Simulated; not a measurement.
# In2N4Br4, PBE: a self-consistent calculation at fixed positions

Program: an electronic-structure code (development build), plane waves with its own PAW datasets. The cell is disordered. It was generated, and needn't be a real material.

## Input

Lengths are in Å, energies in eV and positions fractional. Keys for the starting density, mixing and convergence are left out.

```yaml
crystal:
  lattice:
    - [7.130055, 0.376966, -1.89924]
    - [-0.662109, 6.776291, 0.03306]
    - [-0.717825, -0.237549, 7.3852]
  atoms:
    - { symbol: In, position: [0.497876, 0.171079, 0.296644] }
    - { symbol: In, position: [0.963757, 0.308465, 0.702935] }
    - { symbol: "N", position: [0.708078, 0.059379, 0.912154] }
    - { symbol: "N", position: [0.349899, 0.516802, 0.997542] }
    - { symbol: "N", position: [0.56179, 0.406176, 0.786916] }
    - { symbol: "N", position: [0.921487, 0.232103, 0.252796] }
    - { symbol: Br, position: [0.694852, 0.756195, 0.59307] }
    - { symbol: Br, position: [0.227157, 0.57586, 0.38486] }
    - { symbol: Br, position: [0.105299, 0.867284, 0.978731] }
    - { symbol: Br, position: [0.756685, 0.691088, 0.154836] }
kpoints:
  mp_grid: { grid: [3, 3, 3], shift: [0.0, 0.0, 0.5] }
magnetization:
  spin_polarized: false
scf:
  occupations: { method: fermi_dirac }
  lower_state_search: "off"
hamiltonian:
  pseudopotentials: { kind: paw }
  xc: pbe
basis:
  ecutwfc: 420
```

## Result

- Free energy: -23840.2850 eV per cell, -2384.0285 eV per atom (its zero depends on the PAW datasets)
- Energy extrapolated to zero smearing: -23839.9877 eV per cell
- Valence electrons: 74
- k-points at the start of the run: 14
- Spin: not polarised

Electrons near each atom are the smooth valence density's integral over a sphere (radii in Å: In 1.40, N 1.02, Br 1.40). The spheres may overlap, only waves up to 11 Å⁻¹ are summed, and the values aren't ionic charges.

| Atom | Electrons |
|---|---|
| In 1 | 11.10 |
| In 2 | 11.09 |
| N 3 | 4.01 |
| N 4 | 4.04 |
| N 5 | 4.01 |
| N 6 | 4.05 |
| Br 7 | 5.80 |
| Br 8 | 5.77 |
| Br 9 | 5.79 |
| Br 10 | 5.69 |

Long-wave Fourier components of the smooth valence density, as its integral over the cell times exp(-iG·r), in electrons:

| h k l | d, Å | Re | Im |
|---|---|---|---|
| 0 0 1 | 6.948 | 2.83 | -2.38 |
| 1 0 0 | 6.909 | -0.66 | 9.00 |
| 0 1 0 | 6.798 | -5.47 | -10.2 |
| 1 0 -1 | 6.085 | 6.63 | -11.4 |
| 1 -1 0 | 4.982 | -3.28 | 5.96 |
| 0 1 -1 | 4.947 | 2.11 | 9.27 |
| 0 1 1 | 4.775 | 4.78 | -0.67 |
| 1 1 0 | 4.720 | 0.79 | 5.88 |
| 1 -1 -1 | 4.572 | 14.6 | -6.82 |
| 1 1 -1 | 4.497 | -2.80 | -0.97 |
| 1 0 1 | 4.214 | -4.61 | 8.40 |
| 1 -1 1 | 3.672 | -4.90 | -1.10 |
| 1 0 -2 | 3.664 | -8.65 | 0.95 |
| 2 0 -1 | 3.647 | -8.48 | -2.51 |

This state isn't known to be the ground state.
